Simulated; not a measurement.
# As4O6BrK, PBE: a self-consistent calculation at fixed positions

Program: an electronic-structure code (development build), plane waves with its own PAW datasets. The cell is a crystal's, with a point defect. It was generated, and needn't be a real material.

## Input

Lengths are in Å, energies in eV and positions fractional. Keys for the starting density, mixing and convergence are left out.

```yaml
crystal:
  lattice:
    - [2.596032, 4.521273, -0.043495]
    - [-2.555125, 4.497655, -0.101418]
    - [0.098776, -0.142677, 9.041216]
  atoms:
    - { symbol: As, position: [0.335495, 0.334898, 0.206908] }
    - { symbol: O, position: [0.664733, 0.666928, 0.208794] }
    - { symbol: As, position: [0.342182, 0.325828, 0.79116] }
    - { symbol: As, position: [0.668119, 0.666293, 0.792994] }
    - { symbol: Br, position: [0.995518, 0.997436, 0.999564] }
    - { symbol: O, position: [0.504391, 0.49778, 0.320437] }
    - { symbol: O, position: [0.495982, 0.000764, 0.321421] }
    - { symbol: O, position: [0.0052, 0.49562, 0.321877] }
    - { symbol: O, position: [0.99753, 0.506884, 0.682312] }
    - { symbol: O, position: [0.498814, 0.000763, 0.679103] }
    - { symbol: As, position: [0.493605, 0.501565, 0.681158] }
    - { symbol: K, position: [0.996135, 0.005677, 0.498851] }
kpoints:
  mp_grid: { grid: [4, 4, 2], shift: [0.0, 0.5, 0.5] }
magnetization:
  spin_polarized: false
scf:
  occupations: { method: fermi_dirac }
  lower_state_search: "off"
hamiltonian:
  pseudopotentials: { kind: paw }
  xc: pbe
basis:
  ecutwfc: 420
```

## Result

- Free energy: -27130.0783 eV per cell, -2260.8399 eV per atom (its zero depends on the PAW datasets)
- Energy extrapolated to zero smearing: -27129.9785 eV per cell
- Valence electrons: 112
- k-points at the start of the run: 16
- Spin: not polarised

Electrons near each atom are the smooth valence density's integral over a sphere (radii in Å: As 1.40, O 0.95, Br 1.40, K 1.40). The spheres may overlap, only waves up to 11 Å⁻¹ are summed, and the values aren't ionic charges.

| Atom | Electrons |
|---|---|
| As 1 | 14.97 |
| O 2 | 5.20 |
| As 3 | 16.01 |
| As 4 | 15.85 |
| Br 5 | 5.95 |
| O 6 | 5.52 |
| O 7 | 5.48 |
| O 8 | 5.50 |
| O 9 | 5.77 |
| O 10 | 5.82 |
| As 11 | 16.31 |
| K 12 | 7.84 |

Long-wave Fourier components of the smooth valence density, as its integral over the cell times exp(-iG·r), in electrons:

| h k l | d, Å | Re | Im |
|---|---|---|---|
| 0 0 1 | 9.036 | -7.61 | 15.8 |
| 0 0 2 | 4.518 | -48.6 | -1.45 |
| 1 1 0 | 4.508 | -12.4 | 6.75 |
| 1 0 0 | 4.490 | -27.5 | -5.90 |
| 0 1 0 | 4.453 | -26.5 | -6.33 |
| 1 1 -1 | 4.086 | -10.6 | -0.78 |
| 0 1 -1 | 4.051 | 5.65 | 7.76 |
| 1 0 1 | 4.027 | -5.79 | -11.0 |
| 1 0 -1 | 4.016 | 5.37 | 8.58 |
| 1 1 1 | 3.983 | -0.62 | 4.16 |
| 0 1 1 | 3.940 | -5.74 | -10.3 |
| 1 1 -2 | 3.243 | 21.9 | 1.32 |
| 0 1 -2 | 3.229 | 36.0 | 1.26 |
| 1 0 2 | 3.191 | 30.5 | 7.83 |

This state isn't known to be the ground state.
